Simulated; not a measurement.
# LuLi, PBE: a self-consistent calculation at fixed positions

Program: an electronic-structure code (development build), plane waves with its own PAW datasets. The system is an isolated atom, molecule or cluster in a periodic box.

## Input

Lengths are in Å, energies in eV and positions fractional. Keys for the starting density, mixing and convergence are left out.

```yaml
crystal:
  lattice:
    - [9.332551, 0.0, 0.0]
    - [0.0, 8.676166, 0.0]
    - [0.0, 0.0, 7.981226]
  atoms:
    - { symbol: Lu, position: [0.856276, 0.669386, 0.369882] }
    - { symbol: Li, position: [0.791207, 0.32758, 0.051852] }
kpoints:
  mp_grid: { grid: [1, 1, 1], shift: [0.0, 0.0, 0.0] }
magnetization:
  spin_polarized: false
scf:
  occupations: { method: fermi_dirac }
  lower_state_search: "off"
hamiltonian:
  pseudopotentials: { kind: paw }
  xc: pbe
basis:
  ecutwfc: 420
```

## Result

- Free energy: -14931.7786 eV per cell, -7465.8893 eV per atom (its zero depends on the PAW datasets)
- Energy extrapolated to zero smearing: -14931.6553 eV per cell
- Valence electrons: 28
- k-points at the start of the run: 1
- Spin: not polarised

Electrons near each atom are the smooth valence density's integral over a sphere (radii in Å: Lu 1.40, Li 1.40). The spheres may overlap, only waves up to 11 Å⁻¹ are summed, and the values aren't ionic charges.

| Atom | Electrons |
|---|---|
| Lu 1 | 22.62 |
| Li 2 | 2.25 |

Long-wave Fourier components of the smooth valence density, as its integral over the cell times exp(-iG·r), in electrons:

| h k l | d, Å | Re | Im |
|---|---|---|---|
| 1 0 0 | 9.333 | 15.3 | 21.2 |
| 0 1 0 | 8.676 | -12.7 | 18.1 |
| 0 0 1 | 7.981 | -13.3 | -17.9 |
| 1 1 0 | 6.354 | -20.2 | 1.78 |
| 1 -1 0 | 6.354 | 6.14 | -21.2 |
| 1 0 1 | 6.066 | 4.76 | -19.9 |
| 1 0 -1 | 6.066 | -22.3 | 0.59 |
| 0 1 1 | 5.874 | 19.4 | -6.85 |
| 0 1 -1 | 5.874 | -7.11 | -23.3 |
| 1 1 1 | 4.971 | 17.5 | 10.8 |
| 1 1 -1 | 4.971 | 13.8 | -18.4 |
| 1 -1 1 | 4.971 | -22.0 | 7.59 |
| 1 -1 -1 | 4.971 | 6.83 | 17.8 |
| 2 0 0 | 4.666 | -6.74 | 21.2 |

This state isn't known to be the ground state.
